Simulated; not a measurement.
# Pb2Sb2O4Cl2, r2SCAN: a self-consistent calculation at fixed positions

Program: an electronic-structure code (development build), plane waves with its own PAW datasets. The cell is a known structure type with other elements put in, at an estimated volume, with no exact symmetry. It was generated, and needn't be a real material.

## Input

Lengths are in Å, energies in eV and positions fractional. Keys for the starting density, mixing and convergence are left out.

```yaml
crystal:
  lattice:
    - [5.70460203, -0.00850523, 0.009014]
    - [2.86159525, -6.26485748, 0.01276696]
    - [-0.00876468, 0.00734985, -5.60778718]
  atoms:
    - { symbol: Pb, position: [0.384192, 0.239774, 0.748268] }
    - { symbol: Pb, position: [0.615008, 0.761435, 0.246811] }
    - { symbol: Sb, position: [0.085847, 0.840286, 0.753145] }
    - { symbol: Sb, position: [0.908636, 0.161251, 0.250469] }
    - { symbol: O, position: [0.221848, 0.000686, 0.005294] }
    - { symbol: O, position: [0.786232, 0.006178, 0.500837] }
    - { symbol: O, position: [0.788017, 0.999504, 0.999215] }
    - { symbol: O, position: [0.22954, 0.003249, 0.505805] }
    - { symbol: Cl, position: [0.740803, 0.501634, 0.737328] }
    - { symbol: Cl, position: [0.257804, 0.487014, 0.247964] }
kpoints:
  mp_grid: { grid: [4, 3, 3], shift: [0.0, 0.5, 0.0] }
magnetization:
  spin_polarized: false
scf:
  occupations: { method: fermi_dirac }
  lower_state_search: "off"
hamiltonian:
  pseudopotentials: { kind: paw }
  xc: r2scan
total_charge: -2
basis:
  ecutwfc: 500
```

## Result

- Free energy: -41265.1503 eV per cell, -4126.5150 eV per atom (its zero depends on the PAW datasets)
- Energy extrapolated to zero smearing: -41265.0793 eV per cell
- Valence electrons: 98
- k-points at the start of the run: 19
- Spin: not polarised

Electrons near each atom are the smooth valence density's integral over a sphere (radii in Å: Pb 1.40, Sb 1.40, O 0.95, Cl 1.28). The spheres may overlap, only waves up to 11 Å⁻¹ are summed, and the values aren't ionic charges.

| Atom | Electrons |
|---|---|
| Pb 1 | 11.89 |
| Pb 2 | 11.89 |
| Sb 3 | 13.25 |
| Sb 4 | 13.28 |
| O 5 | 5.71 |
| O 6 | 5.73 |
| O 7 | 5.74 |
| O 8 | 5.68 |
| Cl 9 | 6.26 |
| Cl 10 | 6.26 |

Long-wave Fourier components of the smooth valence density, as its integral over the cell times exp(-iG·r), in electrons:

| h k l | d, Å | Re | Im |
|---|---|---|---|
| 0 1 0 | 6.261 | 25.8 | -0.84 |
| 0 0 1 | 5.608 | -0.08 | 0.06 |
| 1 1 0 | 5.197 | 10.5 | 0.03 |
| 1 0 0 | 5.185 | 7.73 | 0.13 |
| 0 1 -1 | 4.183 | 0.10 | 0.71 |
| 0 1 1 | 4.172 | 0.76 | 0.88 |
| 1 1 -1 | 3.819 | 13.1 | 0.14 |
| 1 0 -1 | 3.811 | -13.6 | -0.51 |
| 1 1 1 | 3.804 | -12.6 | 0.70 |
| 1 0 1 | 3.804 | 14.4 | -0.16 |
| 1 2 0 | 3.373 | 16.8 | -0.30 |
| 1 -1 0 | 3.364 | 14.4 | -0.06 |
| 0 2 0 | 3.130 | 2.55 | 0.17 |
| 1 2 -1 | 2.896 | 34.7 | 0.41 |

This state isn't known to be the ground state.
